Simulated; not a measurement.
# Ag2Ho2, r2SCAN: a self-consistent calculation at fixed positions

Program: an electronic-structure code (development build), plane waves with its own PAW datasets. The cell matches entry 1509377 of the Crystallography Open Database, at 0.965 times its volume per atom.

## Input

Lengths are in Å, energies in eV and positions fractional. Keys for the starting density, mixing and convergence are left out.

```yaml
crystal:
  lattice:
    - [3.55689028, 3.55689028, 0.0]
    - [0.0, 3.55689028, 3.55689028]
    - [3.55689028, 0.0, 3.55689028]
  atoms:
    - { symbol: Ag, position: [0.0, 0.0, 0.0] }
    - { symbol: Ag, position: [0.5, 0.5, 0.5] }
    - { symbol: Ho, position: [0.25, 0.25, 0.25], spin: 4.0 }
    - { symbol: Ho, position: [0.75, 0.75, 0.75], spin: 4.0 }
kpoints:
  mp_grid: { grid: [5, 5, 5], shift: [0.0, 0.0, 0.0] }
magnetization:
  spin_polarized: true
scf:
  occupations: { method: gaussian, width: 0.1599 }
hamiltonian:
  pseudopotentials: { kind: paw }
  xc: r2scan
basis:
  ecutwfc: 500
```

## Result

- Free energy: -37873.1799 eV per cell, -9468.2950 eV per atom (its zero depends on the PAW datasets)
- Energy extrapolated to zero smearing: -37873.1293 eV per cell
- Valence electrons: 80
- k-points at the start of the run: 63 (the crystal's symmetry wasn't imposed)
- Spin: collinear
- Total spin moment of the cell: about 7.9 μB

Electrons near each atom are the smooth valence density's integral over a sphere (radii in Å: Ag 1.40, Ho 1.40). The spheres may overlap, only waves up to 11 Å⁻¹ are summed, and the values aren't ionic charges. The spin moments are the program's own, from other spheres that don't overlap.

| Atom | Electrons | Spin moment, μB |
|---|---|---|
| Ag 1 | 18.22 | 0.04 |
| Ag 2 | 18.22 | 0.04 |
| Ho 3 | 18.84 | 3.77 |
| Ho 4 | 18.84 | 3.77 |

Long-wave Fourier components of the smooth valence density, as its integral over the cell times exp(-iG·r), in electrons:

| h k l | d, Å | Re | Im |
|---|---|---|---|
| 1 1 0 | 3.557 | -1.61 | 0.00 |
| 1 0 1 | 3.557 | -1.61 | 0.00 |
| 0 1 1 | 3.557 | -1.61 | 0.00 |
| 0 1 -1 | 2.515 | 45.2 | 0.00 |
| 1 0 -1 | 2.515 | 45.2 | 0.00 |
| 1 2 1 | 2.515 | 45.2 | 0.00 |
| 1 -1 0 | 2.515 | 45.2 | 0.00 |
| 2 1 1 | 2.515 | 45.2 | 0.00 |
| 1 1 2 | 2.515 | 45.2 | 0.00 |
| 0 2 0 | 2.054 | -2.34 | 0.00 |
| 0 0 2 | 2.054 | -2.34 | 0.00 |
| 2 0 0 | 2.054 | -2.34 | 0.00 |
| 2 2 2 | 2.054 | -2.34 | 0.00 |
| 2 2 0 | 1.778 | 29.9 | 0.00 |

This state isn't known to be the ground state. An open f shell has many self-consistent states, and a run often ends in a higher one.
